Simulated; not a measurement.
# C2H4Cl2Li2, Hartree-Fock: a self-consistent calculation at fixed positions

Program: an electronic-structure code (development build), plane waves with its own PAW datasets. The cell is a known structure type with other elements put in, at an estimated volume. It was generated, and needn't be a real material.

## Input

Lengths are in Å, energies in eV and positions fractional. Keys for the starting density, mixing and convergence are left out.

```yaml
crystal:
  lattice:
    - [6.871767, 0.0, 0.0]
    - [0.0, 4.211542, 0.0]
    - [-1.592663, 0.0, 4.842699]
  atoms:
    - { symbol: C, position: [0.1916, 0.8602, 0.3506] }
    - { symbol: C, position: [0.8084, 0.3602, 0.6494] }
    - { symbol: H, position: [0.15, 0.6089, 0.292] }
    - { symbol: H, position: [0.85, 0.1089, 0.708] }
    - { symbol: H, position: [0.265, 0.894, 0.572] }
    - { symbol: H, position: [0.735, 0.394, 0.428] }
    - { symbol: Cl, position: [0.3661, 0.9939, 0.1699] }
    - { symbol: Cl, position: [0.6339, 0.4939, 0.8301] }
    - { symbol: Li, position: [0.014, 0.0425, 0.2628] }
    - { symbol: Li, position: [0.986, 0.5425, 0.7372] }
kpoints:
  mp_grid: { grid: [2, 3, 2], shift: [0, 0, 0] }
magnetization:
  spin_polarized: false
scf:
  occupations: { method: fermi_dirac }
hamiltonian:
  pseudopotentials: { kind: paw }
  xc: hf
basis:
  ecutwfc: 420
```

## Result

The hybrid ran on the mesh above. Its free energy and density were then corrected to a 3×4×4 mesh, by adding the change that a PBE run showed between the two meshes.

- Free energy: -3082.4754 eV per cell, -308.2475 eV per atom (its zero depends on the PAW datasets)
- Valence electrons: 32
- k-points at the start of the run: 8
- Spin: not polarised

Electrons near each atom are the smooth valence density's integral over a sphere (radii in Å: C 1.06, H 0.66, Cl 1.28, Li 1.40). The spheres may overlap, only waves up to 11 Å⁻¹ are summed, and the values aren't ionic charges.

| Atom | Electrons |
|---|---|
| C 1 | 4.52 |
| C 2 | 4.52 |
| H 3 | 0.87 |
| H 4 | 0.87 |
| H 5 | 0.88 |
| H 6 | 0.88 |
| Cl 7 | 6.35 |
| Cl 8 | 6.35 |
| Li 9 | 4.10 |
| Li 10 | 4.10 |

Long-wave Fourier components of the smooth valence density, as its integral over the cell times exp(-iG·r), in electrons:

| h k l | d, Å | Re | Im |
|---|---|---|---|
| 1 0 0 | 6.528 | 0.21 | 0.00 |
| 0 0 1 | 4.843 | -1.14 | 0.00 |
| 1 0 -1 | 4.645 | 7.62 | 0.00 |
| 1 1 0 | 3.539 | 5.78 | -10.4 |
| 1 -1 0 | 3.539 | -5.78 | -10.4 |
| 1 0 1 | 3.413 | -14.7 | 0.00 |
| 2 0 0 | 3.264 | -2.77 | 0.00 |
| 2 0 -1 | 3.211 | 1.31 | 0.00 |
| 0 1 1 | 3.178 | 3.05 | -11.5 |
| 0 1 -1 | 3.178 | -3.05 | 11.5 |
| 1 1 -1 | 3.120 | -3.73 | -0.25 |
| 1 -1 -1 | 3.120 | 3.73 | -0.25 |
| 1 1 1 | 2.651 | -1.99 | -0.58 |
| 1 -1 1 | 2.651 | 1.99 | -0.58 |

This state isn't known to be the ground state.
